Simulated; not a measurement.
# O4Co2Li2, PBE: a self-consistent calculation at fixed positions

Program: an electronic-structure code (development build), plane waves with its own PAW datasets. The cell is strained, with displaced atoms. It was generated, and needn't be a real material.

## Input

Lengths are in Å, energies in eV and positions fractional. Keys for the starting density, mixing and convergence are left out.

```yaml
crystal:
  lattice:
    - [4.313037, 2.320819, 0.12087]
    - [-1.43167, 2.31041, -0.004752]
    - [1.5422, 0.824822, 4.597234]
  atoms:
    - { symbol: O, position: [0.266303, 0.491843, 0.687936] }
    - { symbol: O, position: [0.809068, 0.014632, 0.675928] }
    - { symbol: O, position: [0.222456, 0.988337, 0.316387] }
    - { symbol: O, position: [0.752255, 0.509617, 0.300663] }
    - { symbol: Co, position: [0.020287, 0.020982, 0.993063] }
    - { symbol: Co, position: [0.505286, 0.477605, 0.989139] }
    - { symbol: Li, position: [0.002331, 0.487269, 0.511871] }
    - { symbol: Li, position: [0.515498, 0.011471, 0.503022] }
kpoints:
  mp_grid: { grid: [4, 7, 4], shift: [0.5, 0.5, 0.0] }
magnetization:
  spin_polarized: false
scf:
  occupations: { method: fermi_dirac }
  lower_state_search: "off"
hamiltonian:
  pseudopotentials: { kind: paw }
  xc: pbe
basis:
  ecutwfc: 420
```

## Result

- Free energy: -12926.8159 eV per cell, -1615.8520 eV per atom (its zero depends on the PAW datasets)
- Energy extrapolated to zero smearing: -12926.7043 eV per cell
- Valence electrons: 64
- k-points at the start of the run: 56
- Spin: not polarised

Electrons near each atom are the smooth valence density's integral over a sphere (radii in Å: O 0.95, Co 1.39, Li 1.40). The spheres may overlap, only waves up to 11 Å⁻¹ are summed, and the values aren't ionic charges.

| Atom | Electrons |
|---|---|
| O 1 | 5.64 |
| O 2 | 5.64 |
| O 3 | 5.59 |
| O 4 | 5.61 |
| Co 5 | 16.85 |
| Co 6 | 16.52 |
| Li 7 | 7.04 |
| Li 8 | 5.44 |

Long-wave Fourier components of the smooth valence density, as its integral over the cell times exp(-iG·r), in electrons:

| h k l | d, Å | Re | Im |
|---|---|---|---|
| 0 0 1 | 4.553 | 16.2 | 1.60 |
| 1 0 0 | 4.528 | 2.26 | -1.42 |
| 1 0 1 | 4.070 | -0.39 | -1.21 |
| 1 0 -1 | 2.735 | -1.52 | -1.16 |
| 0 1 0 | 2.713 | -0.06 | -3.55 |
| 1 0 2 | 2.437 | -0.28 | -1.95 |
| 2 0 1 | 2.425 | 19.6 | -1.79 |
| 1 -1 0 | 2.387 | 20.4 | -1.79 |
| 0 1 -1 | 2.332 | -1.61 | -2.28 |
| 0 1 1 | 2.329 | 0.58 | -2.96 |
| 1 -1 1 | 2.313 | 10.8 | -0.40 |
| 0 0 2 | 2.276 | 14.6 | 1.46 |
| 1 1 0 | 2.272 | 19.8 | -1.64 |
| 2 0 0 | 2.264 | 11.2 | -1.72 |

This state isn't known to be the ground state.
